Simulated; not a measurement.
# Te2Ni2, PBEsol: a self-consistent calculation at fixed positions

Program: an electronic-structure code (development build), plane waves with its own PAW datasets. The cell is a known structure type with other elements put in, at an estimated volume, with no exact symmetry. It was generated, and needn't be a real material.

## Input

Lengths are in Å, energies in eV and positions fractional. Keys for the starting density, mixing and convergence are left out.

```yaml
crystal:
  lattice:
    - [-0.053025, 2.864641, 2.911972]
    - [5.66729, 0.137218, 5.580676]
    - [2.928266, 2.837628, -0.026011]
  atoms:
    - { symbol: Te, position: [0.509192, 0.2523575, 0.571949] }
    - { symbol: Ni, position: [0.002879, 0.438279, 0.082917], spin: 1.77, spin_axis: [0.20338, 0.23428, -0.95066] }
    - { symbol: Te, position: [0.509192, 0.7523575, 0.571949] }
    - { symbol: Ni, position: [0.002879, 0.938279, 0.082917], spin: 1.77, spin_axis: [0.4658, -0.87719, -0.11652] }
kpoints:
  mp_grid: { grid: [5, 3, 5], shift: [0.0, 0.5, 0.5] }
magnetization:
  noncollinear: true
  spin_orbit: false
scf:
  occupations: { method: gaussian, width: 0.0278 }
hamiltonian:
  pseudopotentials: { kind: paw }
  xc: pbesol
basis:
  ecutwfc: 420
```

## Result

The moments were held by a constraint that the input above leaves out: spin_locking {"lock_directions": true}.

- Free energy: -25411.8442 eV per cell, -6352.9610 eV per atom (its zero depends on the PAW datasets)
- Energy extrapolated to zero smearing: -25411.8430 eV per cell
- Valence electrons: 68
- k-points at the start of the run: 38
- Spin: spinor wavefunctions, with every site's spin moment under 0.01 μB

Electrons near each atom are the smooth valence density's integral over a sphere (radii in Å: Te 1.40, Ni 1.38). The spheres may overlap, only waves up to 11 Å⁻¹ are summed, and the values aren't ionic charges.

| Atom | Electrons |
|---|---|
| Te 1 | 14.03 |
| Ni 2 | 17.31 |
| Te 3 | 14.03 |
| Ni 4 | 17.31 |

Long-wave Fourier components of the smooth valence density, as the integral over the cell of the density times exp(-iG·r), in electrons:

| h k l | d, Å | Re | Im |
|---|---|---|---|
| 1 0 0 | 3.381 | 8.09 | 0.69 |
| 0 0 1 | 3.337 | 6.38 | -5.29 |
| 1 2 1 | 3.301 | 10.2 | 17.1 |
| 0 2 0 | 3.196 | 0.21 | 20.3 |
| 0 2 1 | 2.904 | 41.9 | -1.54 |
| 1 2 0 | 2.860 | 37.0 | 16.8 |
| 1 0 1 | 2.815 | 37.9 | -22.1 |
| 1 0 -1 | 2.092 | 30.8 | 15.4 |
| 2 2 1 | 2.042 | 31.0 | -2.22 |
| 1 2 2 | 2.038 | 27.2 | -16.2 |
| 1 -2 0 | 2.006 | 26.8 | -15.4 |
| 1 4 1 | 1.987 | 21.0 | 11.4 |
| 0 2 -1 | 1.973 | 16.3 | 24.8 |
| 0 2 2 | 1.771 | 12.1 | 3.02 |
